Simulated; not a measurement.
# Br5O6K, a composed functional: a self-consistent calculation at fixed positions

Program: an electronic-structure code (development build), plane waves with its own PAW datasets. The cell is a known structure type with other elements put in, at an estimated volume, with no exact symmetry. It was generated, and needn't be a real material.

## Input

Lengths are in Å, energies in eV and positions fractional. Keys for the starting density, mixing and convergence are left out.

```yaml
crystal:
  lattice:
    - [2.83680148, 4.92644179, 0.00090485]
    - [-2.83123354, 4.92322667, -0.00553856]
    - [0.01098795, -0.00456176, 9.67381569]
  atoms:
    - { symbol: Br, position: [0.337162, 0.332403, 0.210897] }
    - { symbol: Br, position: [0.675615, 0.689162, 0.202473] }
    - { symbol: Br, position: [0.318756, 0.35225, 0.793757] }
    - { symbol: Br, position: [0.642976, 0.712903, 0.78919] }
    - { symbol: Br, position: [0.967389, 0.019834, 0.004507] }
    - { symbol: O, position: [0.516636, 0.495641, 0.303691] }
    - { symbol: O, position: [0.517743, 0.984759, 0.308947] }
    - { symbol: O, position: [0.99612, 0.501136, 0.315015] }
    - { symbol: O, position: [0.020228, 0.496146, 0.676509] }
    - { symbol: O, position: [0.503324, 0.959763, 0.674655] }
    - { symbol: O, position: [0.466924, 0.519632, 0.68195] }
    - { symbol: K, position: [0.988385, 0.015585, 0.504043] }
kpoints:
  mp_grid: { grid: [4, 4, 2], shift: [0.0, 0.0, 0.5] }
magnetization:
  spin_polarized: false
scf:
  occupations: { method: fermi_dirac, width: 0.0183 }
  lower_state_search: "off"
hamiltonian:
  pseudopotentials: { kind: paw }
  xc: { exchange: r2scan, correlation: pbe }
basis:
  ecutwfc: 500
```

## Result

- Free energy: -18890.8312 eV per cell, -1574.2359 eV per atom (its zero depends on the PAW datasets)
- Energy extrapolated to zero smearing: -18890.8246 eV per cell
- Valence electrons: 80
- k-points at the start of the run: 16
- Spin: not polarised

Electrons near each atom are the smooth valence density's integral over a sphere (radii in Å: Br 1.40, O 0.95, K 1.40). The spheres may overlap, only waves up to 11 Å⁻¹ are summed, and the values aren't ionic charges.

| Atom | Electrons |
|---|---|
| Br 1 | 6.39 |
| Br 2 | 6.63 |
| Br 3 | 6.37 |
| Br 4 | 6.80 |
| Br 5 | 6.00 |
| O 6 | 5.54 |
| O 7 | 5.65 |
| O 8 | 5.55 |
| O 9 | 5.54 |
| O 10 | 5.75 |
| O 11 | 5.52 |
| K 12 | 7.77 |

Long-wave Fourier components of the smooth valence density, as its integral over the cell times exp(-iG·r), in electrons:

| h k l | d, Å | Re | Im |
|---|---|---|---|
| 0 0 1 | 9.674 | -9.24 | -0.44 |
| 1 1 0 | 4.925 | -9.15 | 0.72 |
| 1 0 0 | 4.915 | -8.22 | 0.66 |
| 0 1 0 | 4.910 | -7.01 | 2.17 |
| 0 0 2 | 4.837 | -25.8 | -2.63 |
| 1 1 -1 | 4.391 | 0.37 | 0.62 |
| 1 1 1 | 4.387 | 0.47 | 1.44 |
| 1 0 1 | 4.385 | 2.90 | 0.69 |
| 0 1 -1 | 4.383 | 2.32 | -0.64 |
| 1 0 -1 | 4.379 | -3.65 | 0.74 |
| 0 1 1 | 4.374 | -1.47 | -0.24 |
| 1 1 -2 | 3.453 | 21.3 | -0.12 |
| 1 0 2 | 3.450 | 20.6 | 1.93 |
| 0 1 -2 | 3.450 | 19.5 | -2.74 |

This state isn't known to be the ground state.
